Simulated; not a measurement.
# Ge, PBE: a self-consistent calculation at fixed positions

Program: an electronic-structure code (development build), plane waves with its own PAW datasets. The system is an isolated atom, molecule or cluster in a periodic box.

## Input

Lengths are in Å, energies in eV and positions fractional. Keys for the starting density, mixing and convergence are left out.

```yaml
crystal:
  lattice:
    - [6.958109, 0.0, 0.0]
    - [0.0, 8.811394, 0.0]
    - [0.0, 0.0, 5.992047]
  atoms:
    - { symbol: Ge, position: [0.302385, 0.305739, 0.449546] }
kpoints:
  mp_grid: { grid: [1, 1, 1], shift: [0.0, 0.0, 0.0] }
magnetization:
  spin_polarized: false
scf:
  occupations: { method: fermi_dirac }
  lower_state_search: "off"
hamiltonian:
  pseudopotentials: { kind: paw }
  xc: pbe
basis:
  ecutwfc: 420
```

## Result

- Free energy: -4290.7614 eV per cell, -4290.7614 eV per atom (its zero depends on the PAW datasets)
- Energy extrapolated to zero smearing: -4290.5757 eV per cell
- Valence electrons: 14
- k-points at the start of the run: 1
- Spin: not polarised

Electrons near each atom are the smooth valence density's integral over a sphere (radii in Å: Ge 1.40). The spheres may overlap, only waves up to 11 Å⁻¹ are summed, and the values aren't ionic charges.

| Atom | Electrons |
|---|---|
| Ge 1 | 12.32 |

Long-wave Fourier components of the smooth valence density, as its integral over the cell times exp(-iG·r), in electrons:

| h k l | d, Å | Re | Im |
|---|---|---|---|
| 0 1 0 | 8.811 | -4.51 | -12.3 |
| 1 0 0 | 6.958 | -4.12 | -12.1 |
| 0 0 1 | 5.992 | -11.8 | -3.89 |
| 1 1 0 | 5.461 | -9.40 | 7.59 |
| 1 -1 0 | 5.461 | 12.1 | 0.25 |
| 0 1 1 | 4.955 | 0.39 | 11.8 |
| 0 1 -1 | 4.955 | 7.33 | 9.31 |
| 1 0 1 | 4.540 | 0.14 | 11.5 |
| 1 0 -1 | 4.540 | 6.95 | 9.22 |
| 0 2 0 | 4.406 | -8.60 | 7.25 |
| 1 1 1 | 4.036 | 10.3 | -3.91 |
| 1 1 -1 | 4.036 | 6.00 | -9.27 |
| 1 -1 1 | 4.036 | -10.4 | -3.66 |
| 1 -1 -1 | 4.036 | -10.6 | 3.22 |

This state isn't known to be the ground state.
